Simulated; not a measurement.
# LuNiO2, r2SCAN +U: a self-consistent calculation at fixed positions

Program: an electronic-structure code (development build), plane waves with its own PAW datasets. The cell is a known structure type with other elements put in, then strained and with its atoms displaced. It was generated, and needn't be a real material.

## Input

Lengths are in Å, energies in eV and positions fractional. Keys for the starting density, mixing and convergence are left out.

```yaml
crystal:
  lattice:
    - [1.439318, 2.517065, -0.015052]
    - [-1.513827, 2.560082, 0.011778]
    - [-0.019798, -1.695527, 5.09799]
  atoms:
    - { symbol: Lu, position: [0.503594, 0.549149, 0.536003] }
    - { symbol: Ni, position: [0.033357, 0.979011, 0.005483] }
    - { symbol: O, position: [0.275227, 0.31157, 0.794086] }
    - { symbol: O, position: [0.74498, 0.726976, 0.186533] }
kpoints:
  mp_grid: { grid: [7, 7, 4], shift: [0.5, 0.0, 0.0] }
magnetization:
  spin_polarized: true
scf:
  occupations: { method: fermi_dirac }
hamiltonian:
  pseudopotentials: { kind: paw }
  xc: r2scan
  hubbard:
    projectors: all-electron-ortho-atomic
    sites: [{ species: Ni, l: d, u_eff: 3.98 }]
basis:
  ecutwfc: 500
```

## Result

- Free energy: -21726.2320 eV per cell, -5431.5580 eV per atom (its zero depends on the PAW datasets)
- Energy extrapolated to zero smearing: -21726.2136 eV per cell
- Valence electrons: 55
- k-points at the start of the run: 99
- Spin: collinear
- Total spin moment of the cell: about 1.6 μB

Electrons near each atom are the smooth valence density's integral over a sphere (radii in Å: Lu 1.40, Ni 1.38, O 0.95). The spheres may overlap, only waves up to 11 Å⁻¹ are summed, and the values aren't ionic charges. The spin moments are the program's own, from other spheres that don't overlap.

| Atom | Electrons | Spin moment, μB |
|---|---|---|
| Lu 1 | 23.58 | -0.07 |
| Ni 2 | 18.50 | 1.61 |
| O 3 | 5.95 | 0.06 |
| O 4 | 5.85 | 0.11 |

Eigenvalues of the Hubbard occupation matrices (spin up; spin down):

- Ni 2 3d: 0.99 0.99 0.99 0.99 1.00; 0.16 0.18 0.98 0.99 0.99

Long-wave Fourier components of the smooth valence density, as its integral over the cell times exp(-iG·r), in electrons:

| h k l | d, Å | Re | Im |
|---|---|---|---|
| 0 0 1 | 5.096 | -1.34 | 4.47 |
| 0 1 0 | 2.555 | -4.57 | 6.64 |
| 0 0 2 | 2.548 | 20.2 | -8.48 |
| 1 1 -1 | 2.504 | -2.75 | 1.01 |
| 1 0 0 | 2.480 | -3.96 | -2.13 |
| 0 1 -1 | 2.438 | 19.3 | 2.14 |
| 1 1 0 | 2.407 | 19.0 | -4.42 |
| 1 0 -1 | 2.405 | 19.0 | 1.80 |
| 0 1 1 | 2.156 | 28.3 | -6.16 |
| 1 1 -2 | 2.116 | 30.2 | -0.39 |
| 1 0 1 | 2.088 | 29.2 | -5.88 |
| 1 0 -2 | 1.960 | -4.15 | -5.93 |
| 0 1 -2 | 1.960 | -4.30 | 0.94 |
| 1 1 1 | 1.951 | -3.95 | 5.76 |

This state isn't known to be the ground state.
